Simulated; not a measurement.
# HoO6C3H3, r2SCAN: a self-consistent calculation at fixed positions

Program: an electronic-structure code (development build), plane waves with its own PAW datasets. The cell is a known structure type with other elements put in, then strained and with its atoms displaced. It was generated, and needn't be a real material.

## Input

Lengths are in Å, energies in eV and positions fractional. Keys for the starting density, mixing and convergence are left out.

```yaml
crystal:
  lattice:
    - [5.255476, 2.937553, 1.369007]
    - [-5.308011, 3.063467, 1.289716]
    - [0.082777, -6.006512, 1.341809]
  atoms:
    - { symbol: Ho, position: [0.844448, 0.838651, 0.842214] }
    - { symbol: O, position: [0.971352, 0.574651, 0.966702] }
    - { symbol: O, position: [0.970554, 0.971755, 0.571671] }
    - { symbol: O, position: [0.570247, 0.966487, 0.971769] }
    - { symbol: O, position: [0.257628, 0.514006, 0.265972] }
    - { symbol: O, position: [0.248412, 0.251199, 0.508116] }
    - { symbol: O, position: [0.522443, 0.260129, 0.264379] }
    - { symbol: C, position: [0.226839, 0.692126, 0.229866] }
    - { symbol: C, position: [0.235975, 0.238686, 0.701616] }
    - { symbol: C, position: [0.695537, 0.23525, 0.235054] }
    - { symbol: H, position: [0.465154, 0.981194, 0.464838] }
    - { symbol: H, position: [0.466809, 0.464636, 0.982089] }
    - { symbol: H, position: [0.970186, 0.457546, 0.454043] }
kpoints:
  mp_grid: { grid: [5, 5, 5], shift: [0.0, 0.5, 0.5] }
magnetization:
  spin_polarized: false
scf:
  occupations: { method: fermi_dirac }
  lower_state_search: standard
hamiltonian:
  pseudopotentials: { kind: paw }
  xc: r2scan
basis:
  ecutwfc: 500
```

## Result

- Free energy: -15544.9914 eV per cell, -1195.7686 eV per atom (its zero depends on the PAW datasets)
- Energy extrapolated to zero smearing: -15544.8018 eV per cell
- Valence electrons: 72
- k-points at the start of the run: 63
- Spin: not polarised

Electrons near each atom are the smooth valence density's integral over a sphere (radii in Å: Ho 1.40, O 0.95, C 1.06, H 0.66). The spheres may overlap, only waves up to 11 Å⁻¹ are summed, and the values aren't ionic charges.

| Atom | Electrons |
|---|---|
| Ho 1 | 18.62 |
| O 2 | 6.03 |
| O 3 | 6.08 |
| O 4 | 6.06 |
| O 5 | 5.93 |
| O 6 | 6.01 |
| O 7 | 6.08 |
| C 8 | 5.56 |
| C 9 | 5.90 |
| C 10 | 6.08 |
| H 11 | 0.93 |
| H 12 | 0.96 |
| H 13 | 1.00 |

Long-wave Fourier components of the smooth valence density, as its integral over the cell times exp(-iG·r), in electrons:

| h k l | d, Å | Re | Im |
|---|---|---|---|
| 1 -1 0 | 5.280 | 15.3 | -0.51 |
| 0 1 -1 | 5.274 | 15.8 | 0.90 |
| 1 0 -1 | 5.166 | 15.1 | -0.21 |
| 1 0 0 | 3.672 | 7.59 | 4.40 |
| 0 0 1 | 3.659 | 6.67 | 4.16 |
| 0 1 0 | 3.650 | 6.79 | 4.53 |
| 1 -2 1 | 3.069 | -0.70 | -1.69 |
| 1 -1 1 | 3.041 | -6.74 | 18.8 |
| 2 -1 -1 | 3.005 | -0.72 | 0.70 |
| 1 1 -2 | 3.002 | 0.41 | -1.18 |
| 1 1 -1 | 2.987 | -7.31 | 19.2 |
| 1 -1 -1 | 2.975 | -7.36 | -19.3 |
| 2 -2 0 | 2.640 | 21.3 | -0.23 |
| 0 2 -2 | 2.637 | 21.2 | 0.47 |

This state isn't known to be the ground state.
